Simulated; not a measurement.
# Re2Ca2Si8, r2SCAN: a self-consistent calculation at fixed positions

Program: an electronic-structure code (development build), plane waves with its own PAW datasets. The cell is disordered. It was generated, and needn't be a real material.

## Input

Lengths are in Å, energies in eV and positions fractional. Keys for the starting density, mixing and convergence are left out.

```yaml
crystal:
  lattice:
    - [6.339836, 0.047056, 0.21612]
    - [0.020132, 6.129314, 0.743808]
    - [-0.170899, 1.650358, 6.648479]
  atoms:
    - { symbol: Re, position: [0.26639, 0.290866, 0.966359] }
    - { symbol: Re, position: [0.498531, 0.714669, 0.980772] }
    - { symbol: Ca, position: [0.00318, 0.120574, 0.653975] }
    - { symbol: Ca, position: [0.505365, 0.07689, 0.507844] }
    - { symbol: Si, position: [0.498249, 0.657316, 0.402964] }
    - { symbol: Si, position: [0.211518, 0.457415, 0.288144] }
    - { symbol: Si, position: [0.859401, 0.441118, 0.010523] }
    - { symbol: Si, position: [0.862225, 0.661374, 0.256405] }
    - { symbol: Si, position: [0.919295, 0.670781, 0.616708] }
    - { symbol: Si, position: [0.165283, 0.900075, 0.309957] }
    - { symbol: Si, position: [0.636971, 0.370932, 0.738671] }
    - { symbol: Si, position: [0.652806, 0.068815, 0.101108] }
kpoints:
  mp_grid: { grid: [3, 3, 3], shift: [0.5, 0.5, 0.5] }
magnetization:
  spin_polarized: false
scf:
  occupations: { method: gaussian, width: 0.0679 }
  lower_state_search: "off"
hamiltonian:
  pseudopotentials: { kind: paw }
  xc: r2scan
basis:
  ecutwfc: 500
```

## Result

- Free energy: -30508.9127 eV per cell, -2542.4094 eV per atom (its zero depends on the PAW datasets)
- Energy extrapolated to zero smearing: -30508.8987 eV per cell
- Valence electrons: 82
- k-points at the start of the run: 14
- Spin: not polarised

Electrons near each atom are the smooth valence density's integral over a sphere (radii in Å: Re 1.40, Ca 1.40, Si 1.40). The spheres may overlap, only waves up to 11 Å⁻¹ are summed, and the values aren't ionic charges.

| Atom | Electrons |
|---|---|
| Re 1 | 13.26 |
| Re 2 | 13.22 |
| Ca 3 | 8.46 |
| Ca 4 | 8.52 |
| Si 5 | 3.38 |
| Si 6 | 3.29 |
| Si 7 | 3.28 |
| Si 8 | 3.40 |
| Si 9 | 3.23 |
| Si 10 | 3.19 |
| Si 11 | 3.42 |
| Si 12 | 3.24 |

Long-wave Fourier components of the smooth valence density, as its integral over the cell times exp(-iG·r), in electrons:

| h k l | d, Å | Re | Im |
|---|---|---|---|
| 0 0 1 | 6.404 | 11.0 | 4.24 |
| 1 0 0 | 6.343 | -12.3 | -7.71 |
| 0 1 0 | 5.770 | 0.31 | -5.45 |
| 0 1 1 | 5.333 | -4.67 | 4.02 |
| 1 0 1 | 4.518 | -9.98 | -4.95 |
| 1 0 -1 | 4.495 | -7.90 | -10.6 |
| 1 1 0 | 4.294 | -9.70 | -7.55 |
| 1 -1 0 | 4.243 | 9.75 | 9.66 |
| 1 1 1 | 4.113 | -0.12 | -3.48 |
| 1 -1 -1 | 4.051 | 14.1 | 6.51 |
| 0 1 -1 | 3.684 | -19.1 | -0.54 |
| 0 1 2 | 3.351 | -3.43 | -8.13 |
| 0 0 2 | 3.202 | 17.8 | -0.58 |
| 1 1 -1 | 3.192 | -7.88 | -8.75 |

This state isn't known to be the ground state.
